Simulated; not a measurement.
# MoN6CuSr2, r2SCAN: a self-consistent calculation at fixed positions

Program: an electronic-structure code (development build), plane waves with its own PAW datasets. The cell is a known structure type with other elements put in, at an estimated volume. It was generated, and needn't be a real material.

## Input

Lengths are in Å, energies in eV and positions fractional. Keys for the starting density, mixing and convergence are left out.

```yaml
crystal:
  lattice:
    - [0.0, 3.99259907, 3.99259907]
    - [3.99259907, 0.0, 3.99259907]
    - [3.99259907, 3.99259907, 0.0]
  atoms:
    - { symbol: Mo, position: [0.0, 0.0, 0.0] }
    - { symbol: "N", position: [0.75, 0.25, 0.25] }
    - { symbol: "N", position: [0.25, 0.75, 0.25] }
    - { symbol: "N", position: [0.25, 0.75, 0.75] }
    - { symbol: "N", position: [0.75, 0.25, 0.75] }
    - { symbol: "N", position: [0.25, 0.25, 0.75] }
    - { symbol: "N", position: [0.75, 0.75, 0.25] }
    - { symbol: Cu, position: [0.5, 0.5, 0.5] }
    - { symbol: Sr, position: [0.25, 0.25, 0.25] }
    - { symbol: Sr, position: [0.75, 0.75, 0.75] }
kpoints:
  mp_grid: { grid: [4, 4, 4], shift: [0.0, 0.0, 0.0] }
magnetization:
  spin_polarized: false
scf:
  occupations: { method: fermi_dirac }
  lower_state_search: "off"
hamiltonian:
  pseudopotentials: { kind: paw }
  xc: r2scan
basis:
  ecutwfc: 500
```

## Result

- Free energy: -21015.6083 eV per cell, -2101.5608 eV per atom (its zero depends on the PAW datasets)
- Energy extrapolated to zero smearing: -21015.5078 eV per cell
- Valence electrons: 83
- k-points at the start of the run: 8
- Spin: not polarised

Electrons near each atom are the smooth valence density's integral over a sphere (radii in Å: Mo 1.40, N 1.02, Cu 1.40, Sr 1.40). The spheres may overlap, only waves up to 11 Å⁻¹ are summed, and the values aren't ionic charges.

| Atom | Electrons |
|---|---|
| Mo 1 | 13.35 |
| N 2 | 4.72 |
| N 3 | 4.72 |
| N 4 | 4.72 |
| N 5 | 4.72 |
| N 6 | 4.72 |
| N 7 | 4.72 |
| Cu 8 | 19.38 |
| Sr 9 | 8.06 |
| Sr 10 | 8.06 |

Long-wave Fourier components of the smooth valence density, as its integral over the cell times exp(-iG·r), in electrons:

| h k l | d, Å | Re | Im |
|---|---|---|---|
| 0 1 0 | 4.610 | -6.17 | 0.00 |
| 1 0 0 | 4.610 | -6.17 | 0.00 |
| 0 0 1 | 4.610 | -6.17 | 0.00 |
| 1 1 1 | 4.610 | -6.17 | 0.00 |
| 1 1 0 | 3.993 | 21.3 | 0.00 |
| 0 1 1 | 3.993 | 21.3 | 0.00 |
| 1 0 1 | 3.993 | 21.3 | 0.00 |
| 1 -1 0 | 2.823 | 23.2 | 0.00 |
| 1 2 1 | 2.823 | 23.2 | 0.00 |
| 2 1 1 | 2.823 | 23.2 | 0.00 |
| 0 1 -1 | 2.823 | 23.2 | 0.00 |
| 1 0 -1 | 2.823 | 23.2 | 0.00 |
| 1 1 2 | 2.823 | 23.2 | 0.00 |
| 0 2 1 | 2.408 | -7.10 | 0.00 |

This state isn't known to be the ground state.
